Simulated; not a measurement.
# Ca2C2I2, PBE: a self-consistent calculation at fixed positions

Program: an electronic-structure code (development build), plane waves with its own PAW datasets. The cell is a known structure type with other elements put in, then strained and with its atoms displaced. It was generated, and needn't be a real material.

## Input

Lengths are in Å, energies in eV and positions fractional. Keys for the starting density, mixing and convergence are left out.

```yaml
crystal:
  lattice:
    - [4.167393, -0.049719, -0.044251]
    - [-0.049719, 4.224851, 0.02299]
    - [-0.097187, 0.050493, 9.295045]
  atoms:
    - { symbol: Ca, position: [0.965366, 0.505822, 0.154634] }
    - { symbol: Ca, position: [0.538647, 0.050739, 0.852235] }
    - { symbol: C, position: [0.00776, 0.021432, 0.969797] }
    - { symbol: C, position: [0.481597, 0.510684, 0.000102] }
    - { symbol: I, position: [0.998991, 0.464269, 0.673635] }
    - { symbol: I, position: [0.473294, 0.951258, 0.308201] }
kpoints:
  mp_grid: { grid: [4, 4, 2], shift: [0.0, 0.5, 0.5] }
magnetization:
  spin_polarized: false
scf:
  occupations: { method: fermi_dirac }
  lower_state_search: "off"
hamiltonian:
  pseudopotentials: { kind: paw }
  xc: pbe
basis:
  ecutwfc: 420
```

## Result

- Free energy: -19157.2609 eV per cell, -3192.8768 eV per atom (its zero depends on the PAW datasets)
- Energy extrapolated to zero smearing: -19157.1514 eV per cell
- Valence electrons: 62
- k-points at the start of the run: 16
- Spin: not polarised

Electrons near each atom are the smooth valence density's integral over a sphere (radii in Å: Ca 1.40, C 1.06, I 1.40). The spheres may overlap, only waves up to 11 Å⁻¹ are summed, and the values aren't ionic charges.

| Atom | Electrons |
|---|---|
| Ca 1 | 8.47 |
| Ca 2 | 8.66 |
| C 3 | 3.24 |
| C 4 | 3.22 |
| I 5 | 15.07 |
| I 6 | 15.10 |

Long-wave Fourier components of the smooth valence density, as its integral over the cell times exp(-iG·r), in electrons:

| h k l | d, Å | Re | Im |
|---|---|---|---|
| 0 0 1 | 9.293 | 5.14 | -0.22 |
| 0 0 2 | 4.647 | -16.2 | -0.62 |
| 0 1 0 | 4.224 | -0.60 | -1.17 |
| 1 0 0 | 4.166 | 0.17 | 0.68 |
| 0 1 1 | 3.861 | 9.15 | -11.6 |
| 1 0 -1 | 3.831 | 0.46 | -9.96 |
| 0 1 -1 | 3.830 | -6.52 | 8.79 |
| 1 0 1 | 3.772 | -3.60 | 13.9 |
| 0 1 2 | 3.142 | -3.19 | 26.0 |
| 1 0 -2 | 3.135 | -0.04 | 25.4 |
| 0 1 -2 | 3.109 | 0.77 | -27.3 |
| 0 0 3 | 3.098 | 12.7 | 5.40 |
| 1 0 2 | 3.070 | 2.10 | -24.8 |
| 1 -1 0 | 3.002 | -26.4 | 2.33 |

This state isn't known to be the ground state.
